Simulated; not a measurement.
# Co2Se2, PBE: a self-consistent calculation at fixed positions

Program: an electronic-structure code (development build), plane waves with its own PAW datasets. The cell is a known structure type with other elements put in, at an estimated volume. It was generated, and needn't be a real material.

## Input

Lengths are in Å, energies in eV and positions fractional. Keys for the starting density, mixing and convergence are left out.

```yaml
crystal:
  lattice:
    - [2.68277009, 2.68277009, 0.0]
    - [-2.68277009, 2.68277009, 0.0]
    - [0.0, 0.0, 5.36554019]
  atoms:
    - { symbol: Co, position: [0.0, 0.0, 0.0], spin: 3.0 }
    - { symbol: Co, position: [0.5, 0.5, 0.5], spin: -3.0 }
    - { symbol: Se, position: [0.0, 0.0, 0.5] }
    - { symbol: Se, position: [0.5, 0.5, 0.0] }
kpoints:
  mp_grid: { grid: [5, 5, 4], shift: [0.5, 0.5, 0.0] }
magnetization:
  spin_polarized: true
scf:
  occupations: { method: fermi_dirac }
hamiltonian:
  pseudopotentials: { kind: paw }
  xc: pbe
basis:
  ecutwfc: 420
```

## Result

- Free energy: -21189.4388 eV per cell, -5297.3597 eV per atom (its zero depends on the PAW datasets)
- Energy extrapolated to zero smearing: -21189.3257 eV per cell
- Valence electrons: 66
- k-points at the start of the run: 18
- Spin: collinear
- Total spin moment of the cell: about 0.0 μB

Electrons near each atom are the smooth valence density's integral over a sphere (radii in Å: Co 1.39, Se 1.40). The spheres may overlap, only waves up to 11 Å⁻¹ are summed, and the values aren't ionic charges. The spin moments are the program's own, from other spheres that don't overlap.

| Atom | Electrons | Spin moment, μB |
|---|---|---|
| Co 1 | 16.17 | 1.92 |
| Co 2 | 16.17 | -1.92 |
| Se 3 | 15.05 | 0.00 |
| Se 4 | 15.05 | 0.00 |

Long-wave Fourier components of the smooth valence density, as the integral over the cell of the density times exp(-iG·r), in electrons:

| h k l | d, Å | Re | Im |
|---|---|---|---|
| 0 1 1 | 3.098 | 3.27 | 0.00 |
| 0 1 -1 | 3.098 | 3.27 | 0.00 |
| 1 0 1 | 3.098 | 3.27 | 0.00 |
| 1 0 -1 | 3.098 | 3.27 | 0.00 |
| 0 0 2 | 2.683 | 43.6 | 0.00 |
| 1 1 0 | 2.683 | 43.5 | 0.00 |
| 1 -1 0 | 2.683 | 43.5 | 0.00 |
| 1 1 2 | 1.897 | 33.1 | 0.00 |
| 1 1 -2 | 1.897 | 33.1 | 0.00 |
| 1 -1 2 | 1.897 | 33.1 | 0.00 |
| 1 -1 -2 | 1.897 | 33.1 | 0.00 |
| 0 2 0 | 1.897 | 33.1 | 0.00 |
| 2 0 0 | 1.897 | 33.1 | 0.00 |
| 0 1 3 | 1.618 | 3.34 | 0.00 |

This state isn't known to be the ground state.
